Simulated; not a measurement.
# AgO2In, BLYP: a self-consistent calculation at fixed positions

Program: an electronic-structure code (development build), plane waves with its own PAW datasets. The cell matches entry 1509397 of the Crystallography Open Database, at 1.043 times its volume per atom.

## Input

Lengths are in Å, energies in eV and positions fractional. Keys for the starting density, mixing and convergence are left out.

```yaml
crystal:
  lattice:
    - [1.66149966, 0.95926659, 6.38134925]
    - [-1.66149966, 0.95926659, 6.38134925]
    - [0.0, -1.91853317, 6.38134925]
  atoms:
    - { symbol: Ag, position: [0.0, 0.0, 0.0] }
    - { symbol: O, position: [0.11, 0.11, 0.11] }
    - { symbol: O, position: [0.89, 0.89, 0.89] }
    - { symbol: In, position: [0.5, 0.5, 0.5] }
kpoints:
  mp_grid: { grid: [6, 6, 6], shift: [0.0, 0.0, 0.0] }
magnetization:
  spin_polarized: false
scf:
  occupations: { method: fermi_dirac }
  lower_state_search: "off"
hamiltonian:
  pseudopotentials: { kind: paw }
  xc: blyp
basis:
  ecutwfc: 420
```

## Result

- Free energy: -14357.6488 eV per cell, -3589.4122 eV per atom (its zero depends on the PAW datasets)
- Energy extrapolated to zero smearing: -14357.6468 eV per cell
- Valence electrons: 44
- k-points at the start of the run: 32
- Spin: not polarised

Electrons near each atom are the smooth valence density's integral over a sphere (radii in Å: Ag 1.40, O 0.95, In 1.40). The spheres may overlap, only waves up to 11 Å⁻¹ are summed, and the values aren't ionic charges.

| Atom | Electrons |
|---|---|
| Ag 1 | 18.05 |
| O 2 | 5.67 |
| O 3 | 5.67 |
| In 4 | 11.58 |

Long-wave Fourier components of the smooth valence density, as its integral over the cell times exp(-iG·r), in electrons:

| h k l | d, Å | Re | Im |
|---|---|---|---|
| 1 1 1 | 6.381 | 0.53 | 0.00 |
| 2 2 2 | 3.191 | 16.1 | 0.00 |
| 0 0 1 | 2.846 | 11.6 | 0.00 |
| 0 1 0 | 2.846 | 11.6 | 0.00 |
| 1 0 0 | 2.846 | 11.6 | 0.00 |
| 1 1 0 | 2.756 | 20.4 | 0.00 |
| 0 1 1 | 2.756 | 20.4 | 0.00 |
| 1 0 1 | 2.756 | 20.4 | 0.00 |
| 1 2 1 | 2.466 | 9.79 | 0.00 |
| 2 1 1 | 2.466 | 9.79 | 0.00 |
| 1 1 2 | 2.466 | 9.79 | 0.00 |
| 2 2 1 | 2.300 | -2.67 | 0.00 |
| 1 2 2 | 2.300 | -2.67 | 0.00 |
| 2 1 2 | 2.300 | -2.67 | 0.00 |

This state isn't known to be the ground state.
